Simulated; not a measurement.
# Ho2B4C4, PBE: a self-consistent calculation at fixed positions

Program: an electronic-structure code (development build), plane waves with its own PAW datasets. The cell matches entry 1526167 of the Crystallography Open Database, at 0.981 times its volume per atom.

## Input

Lengths are in Å, energies in eV and positions fractional. Keys for the starting density, mixing and convergence are left out.

```yaml
crystal:
  lattice:
    - [5.307806, 0.0, 0.0]
    - [0.0, 5.307806, 0.0]
    - [0.0, 0.0, 3.51386]
  atoms:
    - { symbol: Ho, position: [0.0, 0.0, 0.0] }
    - { symbol: Ho, position: [0.5, 0.5, 0.0] }
    - { symbol: B, position: [0.3626, 0.8626, 0.5] }
    - { symbol: B, position: [0.1374, 0.3626, 0.5] }
    - { symbol: B, position: [0.6374, 0.1374, 0.5] }
    - { symbol: B, position: [0.8626, 0.6374, 0.5] }
    - { symbol: C, position: [0.162, 0.662, 0.5] }
    - { symbol: C, position: [0.338, 0.162, 0.5] }
    - { symbol: C, position: [0.838, 0.338, 0.5] }
    - { symbol: C, position: [0.662, 0.838, 0.5] }
kpoints:
  mp_grid: { grid: [4, 4, 5], shift: [0.5, 0.5, 0.0] }
magnetization:
  spin_polarized: false
scf:
  occupations: { method: fermi_dirac }
  lower_state_search: "off"
hamiltonian:
  pseudopotentials: { kind: paw }
  xc: pbe
basis:
  ecutwfc: 420
```

## Result

- Free energy: -24265.6466 eV per cell, -2426.5647 eV per atom (its zero depends on the PAW datasets)
- Energy extrapolated to zero smearing: -24265.0129 eV per cell
- Valence electrons: 70
- k-points at the start of the run: 9
- Spin: not polarised

Electrons near each atom are the smooth valence density's integral over a sphere (radii in Å: Ho 1.40, B 1.15, C 1.06). The spheres may overlap, only waves up to 11 Å⁻¹ are summed, and the values aren't ionic charges.

| Atom | Electrons |
|---|---|
| Ho 1 | 19.10 |
| Ho 2 | 19.10 |
| B 3 | 3.89 |
| B 4 | 3.89 |
| B 5 | 3.89 |
| B 6 | 3.89 |
| C 7 | 4.36 |
| C 8 | 4.36 |
| C 9 | 4.36 |
| C 10 | 4.36 |

Long-wave Fourier components of the smooth valence density, as its integral over the cell times exp(-iG·r), in electrons:

| h k l | d, Å | Re | Im |
|---|---|---|---|
| 1 1 0 | 3.753 | 24.8 | 0.00 |
| 1 -1 0 | 3.753 | 24.8 | 0.00 |
| 0 0 1 | 3.514 | 12.0 | 0.00 |
| 0 2 0 | 2.654 | 20.1 | 0.00 |
| 2 0 0 | 2.654 | 20.1 | 0.00 |
| 1 1 1 | 2.565 | 28.2 | 0.00 |
| 1 1 -1 | 2.565 | 28.2 | 0.00 |
| 1 -1 1 | 2.565 | 28.2 | 0.00 |
| 1 -1 -1 | 2.565 | 28.2 | 0.00 |
| 1 2 0 | 2.374 | -2.83 | 0.00 |
| 1 -2 0 | 2.374 | 2.83 | 0.00 |
| 2 1 0 | 2.374 | 2.83 | 0.00 |
| 2 -1 0 | 2.374 | -2.83 | 0.00 |
| 0 2 1 | 2.118 | 23.2 | 0.00 |

This state isn't known to be the ground state.
